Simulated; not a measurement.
# Cr2, a composed functional: a self-consistent calculation at fixed positions

Program: an electronic-structure code (development build), plane waves with its own PAW datasets. The system is an isolated atom, molecule or cluster in a periodic box.

## Input

Lengths are in Å, energies in eV and positions fractional. Keys for the starting density, mixing and convergence are left out.

```yaml
crystal:
  lattice:
    - [10.873541, 0.0, 0.0]
    - [0.0, 11.971535, 0.0]
    - [0.0, 0.0, 13.941014]
  atoms:
    - { symbol: Cr, position: [0.620829, 0.765332, 0.260022] }
    - { symbol: Cr, position: [0.643106, 0.73577, 0.031567] }
kpoints:
  mp_grid: { grid: [1, 1, 1], shift: [0.0, 0.0, 0.0] }
magnetization:
  spin_polarized: false
scf:
  occupations: { method: fermi_dirac }
  lower_state_search: "off"
hamiltonian:
  pseudopotentials: { kind: paw }
  xc:
    exchange: { pbe: { weight: 1.0, kappa: 1.159, mu: 0.1773 } }
    correlation: lyp
basis:
  ecutwfc: 420
```

## Result

- Free energy: -6719.0360 eV per cell, -3359.5180 eV per atom (its zero depends on the PAW datasets)
- Energy extrapolated to zero smearing: -6718.4825 eV per cell
- Valence electrons: 28
- k-points at the start of the run: 1
- Spin: not polarised

Electrons near each atom are the smooth valence density's integral over a sphere (radii in Å: Cr 1.40). The spheres may overlap, only waves up to 11 Å⁻¹ are summed, and the values aren't ionic charges.

| Atom | Electrons |
|---|---|
| Cr 1 | 12.61 |
| Cr 2 | 12.61 |

Long-wave Fourier components of the smooth valence density, as its integral over the cell times exp(-iG·r), in electrons:

| h k l | d, Å | Re | Im |
|---|---|---|---|
| 0 0 1 | 13.941 | 12.6 | -16.4 |
| 0 1 0 | 11.972 | 0.09 | 26.9 |
| 1 0 0 | 10.873 | -18.1 | 19.7 |
| 0 1 1 | 9.082 | 14.6 | 11.1 |
| 0 1 -1 | 9.082 | -17.0 | 13.1 |
| 1 0 1 | 8.574 | 3.64 | 20.7 |
| 1 0 -1 | 8.574 | -18.6 | -1.62 |
| 1 1 0 | 8.049 | -19.2 | -17.5 |
| 1 -1 0 | 8.049 | 18.8 | 17.4 |
| 1 1 1 | 6.971 | -18.6 | 3.34 |
| 1 1 -1 | 6.971 | 1.63 | -19.5 |
| 1 -1 1 | 6.971 | 21.3 | -3.68 |
| 1 -1 -1 | 6.971 | -1.47 | 16.3 |
| 0 0 2 | 6.971 | -0.97 | -3.63 |

This state isn't known to be the ground state.
